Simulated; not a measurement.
# Ni2F4, PBE +U: a self-consistent calculation at fixed positions

Program: an electronic-structure code (development build), plane waves with its own PAW datasets. The cell matches entry 9007538 of the Crystallography Open Database, at 1.045 times its volume per atom.

## Input

Lengths are in Å, energies in eV and positions fractional. Keys for the starting density, mixing and convergence are left out.

```yaml
crystal:
  lattice:
    - [4.71875913, 0.0, 0.0]
    - [0.0, 4.71875913, 0.0]
    - [0.0, 0.0, 3.12953447]
  atoms:
    - { symbol: Ni, position: [0.0, 0.0, 0.0] }
    - { symbol: Ni, position: [0.5, 0.5, 0.5] }
    - { symbol: F, position: [0.3012, 0.3012, 0.0] }
    - { symbol: F, position: [0.1988, 0.8012, 0.5] }
    - { symbol: F, position: [0.6988, 0.6988, 0.0] }
    - { symbol: F, position: [0.8012, 0.1988, 0.5] }
kpoints:
  mp_grid: { grid: [4, 4, 6], shift: [0.0, 0.0, 0.0] }
magnetization:
  spin_polarized: true
scf:
  occupations: { method: cold, width: 0.017 }
hamiltonian:
  pseudopotentials: { kind: paw }
  xc: pbe
  hubbard:
    projectors: all-electron-ortho-atomic
    sites: [{ species: Ni, l: d, u_eff: 1.22 }]
basis:
  ecutwfc: 420
```

## Result

- Free energy: -14911.6960 eV per cell, -2485.2827 eV per atom (its zero depends on the PAW datasets)
- Energy extrapolated to zero smearing: -14911.6960 eV per cell
- Valence electrons: 64
- k-points at the start of the run: 52 (the crystal's symmetry wasn't imposed)
- Spin: collinear
- Total spin moment of the cell: about 0.0 μB

Electrons near each atom are the smooth valence density's integral over a sphere (radii in Å: Ni 1.38, F 0.96). The spheres may overlap, only waves up to 11 Å⁻¹ are summed, and the values aren't ionic charges. The spin moments are the program's own, from other spheres that don't overlap.

| Atom | Electrons | Spin moment, μB |
|---|---|---|
| Ni 1 | 17.47 | -1.65 |
| Ni 2 | 17.47 | 1.65 |
| F 3 | 6.72 | 0.04 |
| F 4 | 6.72 | -0.04 |
| F 5 | 6.72 | 0.04 |
| F 6 | 6.72 | -0.04 |

Long-wave Fourier components of the smooth valence density, as its integral over the cell times exp(-iG·r), in electrons:

| h k l | d, Å | Re | Im |
|---|---|---|---|
| 1 1 0 | 3.337 | 30.2 | 0.00 |
| 1 -1 0 | 3.337 | 30.2 | 0.00 |
| 0 1 1 | 2.608 | 18.7 | 0.00 |
| 0 1 -1 | 2.608 | 18.7 | 0.00 |
| 1 0 1 | 2.608 | 18.7 | 0.00 |
| 1 0 -1 | 2.608 | 18.7 | 0.00 |
| 0 2 0 | 2.359 | 8.77 | 0.00 |
| 2 0 0 | 2.359 | 8.77 | 0.00 |
| 1 1 1 | 2.283 | -16.3 | 0.00 |
| 1 1 -1 | 2.283 | -16.3 | 0.00 |
| 1 -1 1 | 2.283 | 16.3 | 0.00 |
| 1 -1 -1 | 2.283 | 16.3 | 0.00 |
| 1 2 0 | 2.110 | 9.58 | 0.00 |
| 1 -2 0 | 2.110 | -9.58 | 0.00 |

This state isn't known to be the ground state.
